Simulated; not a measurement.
# K4Si8, r2SCAN: a self-consistent calculation at fixed positions

Program: an electronic-structure code (development build), plane waves with its own PAW datasets. The cell is a known structure type with other elements put in, then strained and with its atoms displaced. It was generated, and needn't be a real material.

## Input

Lengths are in Å, energies in eV and positions fractional. Keys for the starting density, mixing and convergence are left out.

```yaml
crystal:
  lattice:
    - [3.335735, 5.81722, 0.009085]
    - [-3.28552, 5.788229, -0.041317]
    - [0.080116, -0.02958, 10.642582]
  atoms:
    - { symbol: K, position: [0.307172, 0.361672, 0.053569] }
    - { symbol: K, position: [0.683435, 0.669495, 0.539934] }
    - { symbol: K, position: [0.366146, 0.315975, 0.431574] }
    - { symbol: K, position: [0.670833, 0.609731, 0.957467] }
    - { symbol: Si, position: [0.974778, 0.974986, 0.994583] }
    - { symbol: Si, position: [0.972381, 0.028193, 0.510101] }
    - { symbol: Si, position: [0.81313, 0.859567, 0.248684] }
    - { symbol: Si, position: [0.135167, 0.697594, 0.763498] }
    - { symbol: Si, position: [0.35051, 0.794562, 0.253073] }
    - { symbol: Si, position: [0.170328, 0.196448, 0.774562] }
    - { symbol: Si, position: [0.868793, 0.303464, 0.257302] }
    - { symbol: Si, position: [0.681934, 0.116435, 0.711583] }
kpoints:
  mp_grid: { grid: [3, 3, 2], shift: [0.5, 0.5, 0.0] }
magnetization:
  spin_polarized: false
scf:
  occupations: { method: fermi_dirac, width: 0.0142 }
  lower_state_search: "off"
hamiltonian:
  pseudopotentials: { kind: paw }
  xc: r2scan
basis:
  ecutwfc: 500
```

## Result

- Free energy: -11272.0940 eV per cell, -939.3412 eV per atom (its zero depends on the PAW datasets)
- Energy extrapolated to zero smearing: -11272.0903 eV per cell
- Valence electrons: 68
- k-points at the start of the run: 10
- Spin: not polarised

Electrons near each atom are the smooth valence density's integral over a sphere (radii in Å: K 1.40, Si 1.40). The spheres may overlap, only waves up to 11 Å⁻¹ are summed, and the values aren't ionic charges.

| Atom | Electrons |
|---|---|
| K 1 | 7.81 |
| K 2 | 7.81 |
| K 3 | 7.81 |
| K 4 | 7.81 |
| Si 5 | 2.68 |
| Si 6 | 2.70 |
| Si 7 | 2.66 |
| Si 8 | 2.70 |
| Si 9 | 2.65 |
| Si 10 | 2.63 |
| Si 11 | 2.67 |
| Si 12 | 2.75 |

Long-wave Fourier components of the smooth valence density, as its integral over the cell times exp(-iG·r), in electrons:

| h k l | d, Å | Re | Im |
|---|---|---|---|
| 0 0 1 | 10.642 | 0.05 | -1.79 |
| 1 1 0 | 5.803 | -4.69 | 1.71 |
| 1 0 0 | 5.772 | -4.93 | 2.13 |
| 0 1 0 | 5.729 | -7.48 | -0.96 |
| 0 0 2 | 5.321 | 12.3 | 1.30 |
| 1 1 -1 | 5.106 | -1.39 | -0.85 |
| 1 0 1 | 5.096 | -1.53 | -0.79 |
| 1 1 1 | 5.082 | 4.66 | -1.07 |
| 0 1 -1 | 5.078 | -0.50 | -0.70 |
| 1 0 -1 | 5.052 | 5.61 | -4.89 |
| 0 1 1 | 5.011 | -7.40 | 1.31 |
| 1 0 2 | 3.933 | -6.23 | 1.24 |
| 1 1 -2 | 3.933 | -6.94 | -2.17 |
| 0 1 -2 | 3.930 | -11.6 | 1.41 |

This state isn't known to be the ground state.
